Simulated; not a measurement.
# ZrCrF6, PBE with spin-orbit coupling: a self-consistent calculation at fixed positions

Program: an electronic-structure code (development build), plane waves with its own PAW datasets. The cell is a known structure type with other elements put in, then strained and with its atoms displaced. It was generated, and needn't be a real material.

## Input

Lengths are in Å, energies in eV and positions fractional. Keys for the starting density, mixing and convergence are left out.

```yaml
crystal:
  lattice:
    - [2.507171, 4.387275, -0.017133]
    - [-2.51857, 4.393856, 0.001788]
    - [-0.013471, -2.93513, 4.557345]
  atoms:
    - { symbol: Zr, position: [0.490263, 0.439867, 0.466173] }
    - { symbol: Cr, position: [0.011324, 0.978467, 0.020663], spin: 3, spin_axis: [-0.00249, -0.54146, 0.84072] }
    - { symbol: F, position: [0.28603, 0.619273, 0.783537] }
    - { symbol: F, position: [0.914597, 0.230255, 0.773248] }
    - { symbol: F, position: [0.651253, 0.881953, 0.744747] }
    - { symbol: F, position: [0.752385, 0.401532, 0.218545] }
    - { symbol: F, position: [0.069797, 0.76126, 0.172141] }
    - { symbol: F, position: [0.351292, 0.080143, 0.220397] }
kpoints:
  mp_grid: { grid: [4, 4, 4], shift: [0.5, 0.5, 0.5] }
magnetization:
  noncollinear: true
  spin_orbit: true
scf:
  occupations: { method: fermi_dirac, width: 0.0758 }
hamiltonian:
  pseudopotentials: { kind: paw_fr }
  xc: pbe
basis:
  ecutwfc: 420
```

## Result

- Free energy: -12416.3534 eV per cell, -1552.0442 eV per atom (its zero depends on the PAW datasets)
- Energy extrapolated to zero smearing: -12416.3198 eV per cell
- Valence electrons: 68
- k-points at the start of the run: 64
- Spin: spinor wavefunctions
- Total spin moment of the cell: about (2.3, 0.2, 3.2) μB

Electrons near each atom are the smooth valence density's integral over a sphere (radii in Å: Zr 1.40, Cr 1.40, F 0.96). The spheres may overlap, only waves up to 11 Å⁻¹ are summed, and the values aren't ionic charges. The spin moments are the program's own, under a smooth weight round each atom that overlaps its neighbours', so an atom can show some of a neighbour's spin and they needn't add up to the total.

| Atom | Electrons | Spin moment (x, y, z), μB |
|---|---|---|
| Zr 1 | 10.23 | 0.30, 0.07, 0.40 |
| Cr 2 | 16.44 | 1.53, 0.09, 2.16 |
| F 3 | 6.77 | 0.12, 0.01, 0.16 |
| F 4 | 6.74 | 0.10, 0.01, 0.14 |
| F 5 | 6.76 | 0.14, 0.01, 0.20 |
| F 6 | 6.73 | 0.12, 0.01, 0.16 |
| F 7 | 7.05 | 0.39, 0.03, 0.55 |
| F 8 | 6.88 | 0.22, 0.02, 0.31 |

Long-wave Fourier components of the smooth valence density, as its integral over the cell times exp(-iG·r), in electrons:

| h k l | d, Å | Re | Im |
|---|---|---|---|
| 0 0 1 | 4.552 | 10.5 | -2.25 |
| 1 1 -1 | 4.184 | 8.69 | -0.74 |
| 0 1 0 | 4.165 | 5.17 | 0.44 |
| 1 0 0 | 4.141 | 5.47 | -0.38 |
| 1 1 0 | 3.687 | 20.4 | 1.30 |
| 1 0 -1 | 3.687 | 23.1 | -1.21 |
| 0 1 -1 | 3.671 | 19.3 | 5.13 |
| 1 1 -2 | 2.700 | 10.4 | 5.02 |
| 0 1 1 | 2.696 | 9.71 | 4.34 |
| 1 0 1 | 2.676 | 12.7 | -2.83 |
| 1 2 -1 | 2.532 | -2.93 | 6.29 |
| 2 1 -1 | 2.526 | -4.10 | 4.41 |
| 1 -1 0 | 2.513 | 3.47 | -2.95 |
| 1 0 -2 | 2.323 | 3.41 | 3.10 |

This state isn't known to be the ground state.
